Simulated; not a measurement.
# S4Br4Sb4, PBE: a self-consistent calculation at fixed positions

Program: an electronic-structure code (development build), plane waves with its own PAW datasets. The cell is strained, with displaced atoms. It was generated, and needn't be a real material.

## Input

Lengths are in Å, energies in eV and positions fractional. Keys for the starting density, mixing and convergence are left out.

```yaml
crystal:
  lattice:
    - [8.046864, -0.0383, -0.030929]
    - [-0.045306, 9.447194, 0.018327]
    - [-0.014899, 0.007463, 3.922861]
  atoms:
    - { symbol: S, position: [0.828638, 0.079694, 0.252416] }
    - { symbol: S, position: [0.174632, 0.91825, 0.756139] }
    - { symbol: S, position: [0.322522, 0.422723, 0.255583] }
    - { symbol: S, position: [0.673467, 0.580927, 0.753679] }
    - { symbol: Br, position: [0.520861, 0.839441, 0.244298] }
    - { symbol: Br, position: [0.480182, 0.164139, 0.761057] }
    - { symbol: Br, position: [0.013361, 0.665264, 0.244393] }
    - { symbol: Br, position: [0.981421, 0.34094, 0.742388] }
    - { symbol: Sb, position: [0.124095, 0.145733, 0.240419] }
    - { symbol: Sb, position: [0.882549, 0.856548, 0.760837] }
    - { symbol: Sb, position: [0.621809, 0.355833, 0.254644] }
    - { symbol: Sb, position: [0.38255, 0.646873, 0.758936] }
kpoints:
  mp_grid: { grid: [3, 2, 5], shift: [0.0, 0.5, 0.5] }
magnetization:
  spin_polarized: false
scf:
  occupations: { method: fermi_dirac }
  lower_state_search: "off"
hamiltonian:
  pseudopotentials: { kind: paw }
  xc: pbe
basis:
  ecutwfc: 420
```

## Result

- Free energy: -40682.3532 eV per cell, -3390.1961 eV per atom (its zero depends on the PAW datasets)
- Energy extrapolated to zero smearing: -40682.3530 eV per cell
- Valence electrons: 112
- k-points at the start of the run: 15
- Spin: not polarised

Electrons near each atom are the smooth valence density's integral over a sphere (radii in Å: S 1.32, Br 1.40, Sb 1.40). The spheres may overlap, only waves up to 11 Å⁻¹ are summed, and the values aren't ionic charges.

| Atom | Electrons |
|---|---|
| S 1 | 5.25 |
| S 2 | 5.27 |
| S 3 | 5.23 |
| S 4 | 5.26 |
| Br 5 | 6.04 |
| Br 6 | 6.04 |
| Br 7 | 6.05 |
| Br 8 | 6.03 |
| Sb 9 | 12.84 |
| Sb 10 | 12.88 |
| Sb 11 | 12.82 |
| Sb 12 | 12.86 |

Long-wave Fourier components of the smooth valence density, as its integral over the cell times exp(-iG·r), in electrons:

| h k l | d, Å | Re | Im |
|---|---|---|---|
| 0 1 0 | 9.447 | 0.06 | 0.25 |
| 1 0 0 | 8.046 | 0.06 | -0.01 |
| 1 -1 0 | 6.155 | 19.2 | -0.40 |
| 1 1 0 | 6.097 | 18.6 | -0.39 |
| 0 2 0 | 4.723 | -11.0 | 0.41 |
| 1 -2 0 | 4.090 | 18.9 | -0.29 |
| 1 2 0 | 4.057 | -18.4 | 0.95 |
| 2 0 0 | 4.023 | 10.3 | 0.13 |
| 0 0 1 | 3.923 | 2.06 | -0.02 |
| 2 -1 0 | 3.714 | 23.4 | -0.92 |
| 2 1 0 | 3.689 | -23.5 | 1.30 |
| 0 1 1 | 3.628 | -24.3 | 1.13 |
| 0 1 -1 | 3.618 | 26.2 | 1.01 |
| 1 0 -1 | 3.537 | 0.27 | -0.52 |

This state isn't known to be the ground state.
